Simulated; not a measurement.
# Cr2O4H2, PBE: a self-consistent calculation at fixed positions

Program: an electronic-structure code (development build), plane waves with its own PAW datasets. The cell is a slab in vacuum. It was generated, and needn't be a real material.

## Input

Lengths are in Å, energies in eV and positions fractional. Keys for the starting density, mixing and convergence are left out.

```yaml
crystal:
  lattice:
    - [2.899434, 0.0, 0.0]
    - [-0.012762, -4.283676, 0.0]
    - [0.0, 0.0, 20.94539957]
  atoms:
    - { symbol: Cr, position: [0.96743, 0.229728, 0.40581704] }
    - { symbol: Cr, position: [0.485374, 0.74089, 0.52067017] }
    - { symbol: O, position: [0.967575, 0.472381, 0.48069457] }
    - { symbol: O, position: [0.44026, 0.524346, 0.59418296] }
    - { symbol: O, position: [0.944828, 0.961293, 0.5499449] }
    - { symbol: O, position: [0.484643, 0.987162, 0.43877739] }
    - { symbol: H, position: [0.96225, 0.205019, 0.52684718] }
    - { symbol: H, position: [0.500943, 0.772921, 0.40751001] }
kpoints:
  mp_grid: { grid: [6, 4, 1], shift: [0.0, 0.5, 0.0] }
magnetization:
  spin_polarized: false
scf:
  occupations: { method: fermi_dirac }
  lower_state_search: "off"
hamiltonian:
  pseudopotentials: { kind: paw }
  xc: pbe
efield:
  axis: 3
  dipole_correction: true
  amplitude: -0.15
basis:
  ecutwfc: 420
```

## Result

- Free energy: -9051.5371 eV per cell, -1131.4421 eV per atom (its zero depends on the PAW datasets)
- Energy extrapolated to zero smearing: -9051.3776 eV per cell
- Valence electrons: 54
- k-points at the start of the run: 12
- Spin: not polarised

Electrons near each atom are the smooth valence density's integral over a sphere (radii in Å: Cr 1.40, O 0.95, H 0.66). The spheres may overlap, only waves up to 11 Å⁻¹ are summed, and the values aren't ionic charges.

| Atom | Electrons |
|---|---|
| Cr 1 | 13.83 |
| Cr 2 | 14.87 |
| O 3 | 5.71 |
| O 4 | 5.39 |
| O 5 | 5.81 |
| O 6 | 5.84 |
| H 7 | 0.73 |
| H 8 | 0.74 |

Long-wave Fourier components of the smooth valence density, as its integral over the cell times exp(-iG·r), in electrons:

| h k l | d, Å | Re | Im |
|---|---|---|---|
| 0 0 1 | 20.945 | -49.1 | -4.02 |
| 0 0 2 | 10.473 | 36.0 | 6.05 |
| 0 0 3 | 6.982 | -19.5 | -5.13 |
| 0 0 4 | 5.236 | 4.59 | 1.63 |
| 0 1 0 | 4.284 | 0.89 | 1.52 |
| 0 1 1 | 4.197 | -8.81 | -6.34 |
| 0 1 -1 | 4.197 | 6.88 | 0.40 |
| 0 0 5 | 4.189 | 4.96 | 3.17 |
| 0 1 2 | 3.965 | 14.3 | 12.0 |
| 0 1 -2 | 3.965 | -12.2 | 1.32 |
| 0 1 3 | 3.651 | -15.4 | -16.0 |
| 0 1 -3 | 3.651 | 14.2 | -5.86 |
| 0 0 6 | 3.491 | -7.96 | -7.71 |
| 0 1 4 | 3.316 | 12.1 | 16.5 |

This state isn't known to be the ground state.
